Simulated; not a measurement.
# Ti2HgS4, r2SCAN +U: a self-consistent calculation at fixed positions

Program: an electronic-structure code (development build), plane waves with its own PAW datasets. The cell is a known structure type with other elements put in, at an estimated volume. It was generated, and needn't be a real material.

## Input

Lengths are in Å, energies in eV and positions fractional. Keys for the starting density, mixing and convergence are left out.

```yaml
crystal:
  lattice:
    - [0.0, 5.459482, 0.0]
    - [5.459482, 0.0, 0.0]
    - [2.729741, 2.729741, -5.103342]
  symmetry: { detect: false, time_reversal: true }
  atoms:
    - { symbol: Ti, position: [0.5, 0.5, 0.0], spin: 1.0 }
    - { symbol: Hg, position: [0.0, 0.0, 0.0] }
    - { symbol: Ti, position: [0.75, 0.25, 0.5], spin: 1.0 }
    - { symbol: S, position: [0.397, 0.417, 0.726] }
    - { symbol: S, position: [0.583, 0.123, 0.274] }
    - { symbol: S, position: [0.877, 0.857, 0.726] }
    - { symbol: S, position: [0.143, 0.603, 0.274] }
kpoints:
  mp_grid: { grid: [4, 4, 4], shift: [0.0, 0.0, 0.5] }
magnetization:
  spin_polarized: true
scf:
  occupations: { method: fermi_dirac }
  lower_state_search: standard
hamiltonian:
  pseudopotentials: { kind: paw }
  xc: r2scan
  hubbard:
    projectors: all-electron-ortho-atomic
    sites: [{ species: Ti, l: d, u_eff: 2.46 }]
    double_counting: amf
basis:
  ecutwfc: 500
```

## Result

- Free energy: -22466.9502 eV per cell, -3209.5643 eV per atom (its zero depends on the PAW datasets)
- Energy extrapolated to zero smearing: -22466.9463 eV per cell
- Valence electrons: 68
- k-points at the start of the run: 32
- Spin: collinear
- Total spin moment of the cell: about 0.0 μB

Electrons near each atom are the smooth valence density's integral over a sphere (radii in Å: Ti 1.40, Hg 1.40, S 1.32). The spheres may overlap, only waves up to 11 Å⁻¹ are summed, and the values aren't ionic charges. The spin moments are the program's own, from other spheres that don't overlap.

| Atom | Electrons | Spin moment, μB |
|---|---|---|
| Ti 1 | 11.32 | -0.55 |
| Hg 2 | 18.66 | -0.01 |
| Ti 3 | 11.10 | 0.59 |
| S 4 | 5.52 | 0.00 |
| S 5 | 5.52 | 0.00 |
| S 6 | 5.52 | 0.00 |
| S 7 | 5.52 | 0.00 |

Long-wave Fourier components of the smooth valence density, as its integral over the cell times exp(-iG·r), in electrons:

| h k l | d, Å | Re | Im |
|---|---|---|---|
| 0 0 1 | 5.103 | 13.9 | 0.01 |
| 0 1 0 | 4.814 | 5.34 | -8.62 |
| 0 1 1 | 4.814 | 5.34 | 8.62 |
| 1 0 0 | 4.814 | 5.37 | 8.63 |
| 1 0 1 | 4.814 | 5.37 | -8.63 |
| 1 1 1 | 3.860 | 15.0 | 0.00 |
| 1 -1 0 | 3.860 | 15.0 | 0.00 |
| 1 1 0 | 3.079 | 27.5 | 10.9 |
| 1 1 2 | 3.079 | 27.5 | -10.9 |
| 1 -1 1 | 3.079 | 27.6 | 10.9 |
| 1 -1 -1 | 3.079 | 27.6 | -10.9 |
| 0 1 2 | 2.887 | 6.10 | -7.40 |
| 0 1 -1 | 2.887 | 6.10 | 7.40 |
| 1 0 2 | 2.887 | 6.16 | 7.40 |

This state isn't known to be the ground state.
